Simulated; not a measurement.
# Br6C2H2, PBE: a self-consistent calculation at fixed positions

Program: an electronic-structure code (development build), plane waves with its own PAW datasets. The cell is strained, with displaced atoms. It was generated, and needn't be a real material.

## Input

Lengths are in Å, energies in eV and positions fractional. Keys for the starting density, mixing and convergence are left out.

```yaml
crystal:
  lattice:
    - [3.140695, 5.436441, -0.052202]
    - [-3.136587, 5.434069, -0.010236]
    - [-0.048352, -0.041534, 7.250086]
  atoms:
    - { symbol: Br, position: [0.687508, 0.938936, 0.00078] }
    - { symbol: Br, position: [0.053924, 0.630064, 0.499802] }
    - { symbol: Br, position: [0.359832, 0.693865, 0.003456] }
    - { symbol: Br, position: [0.309324, 0.060068, 0.499396] }
    - { symbol: Br, position: [0.943755, 0.367517, 0.999033] }
    - { symbol: Br, position: [0.625648, 0.306532, 0.507364] }
    - { symbol: C, position: [0.664752, 0.673684, 0.079598] }
    - { symbol: C, position: [0.330793, 0.341567, 0.584216] }
    - { symbol: H, position: [0.665342, 0.669513, 0.226389] }
    - { symbol: H, position: [0.330755, 0.33753, 0.722112] }
kpoints:
  mp_grid: { grid: [4, 4, 3], shift: [0.5, 0.0, 0.0] }
magnetization:
  spin_polarized: false
scf:
  occupations: { method: fermi_dirac }
  lower_state_search: "off"
hamiltonian:
  pseudopotentials: { kind: paw }
  xc: pbe
basis:
  ecutwfc: 420
```

## Result

- Free energy: -17231.6290 eV per cell, -1723.1629 eV per atom (its zero depends on the PAW datasets)
- Energy extrapolated to zero smearing: -17231.6290 eV per cell
- Valence electrons: 52
- k-points at the start of the run: 24
- Spin: not polarised

Electrons near each atom are the smooth valence density's integral over a sphere (radii in Å: Br 1.40, C 1.06, H 0.66). The spheres may overlap, only waves up to 11 Å⁻¹ are summed, and the values aren't ionic charges.

| Atom | Electrons |
|---|---|
| Br 1 | 6.30 |
| Br 2 | 6.25 |
| Br 3 | 6.19 |
| Br 4 | 6.19 |
| Br 5 | 6.17 |
| Br 6 | 6.28 |
| C 7 | 4.19 |
| C 8 | 4.31 |
| H 9 | 0.91 |
| H 10 | 1.00 |

Long-wave Fourier components of the smooth valence density, as its integral over the cell times exp(-iG·r), in electrons:

| h k l | d, Å | Re | Im |
|---|---|---|---|
| 0 0 1 | 7.249 | 0.02 | 0.21 |
| 1 0 0 | 5.437 | -5.16 | -0.38 |
| 1 1 0 | 5.435 | -5.71 | 0.36 |
| 0 1 0 | 5.434 | -5.15 | 0.14 |
| 1 0 -1 | 4.386 | -3.38 | 9.52 |
| 1 1 -1 | 4.373 | 3.88 | -10.0 |
| 0 1 1 | 4.360 | 4.25 | 9.57 |
| 0 1 -1 | 4.336 | -3.78 | 10.1 |
| 1 1 1 | 4.325 | -3.75 | -9.60 |
| 1 0 1 | 4.314 | 3.61 | 9.34 |
| 0 0 2 | 3.625 | 23.5 | -5.72 |
| 2 1 0 | 3.139 | -2.44 | -0.67 |
| 1 -1 0 | 3.138 | -2.40 | 0.19 |
| 1 2 0 | 3.137 | -2.05 | -0.55 |

This state isn't known to be the ground state.
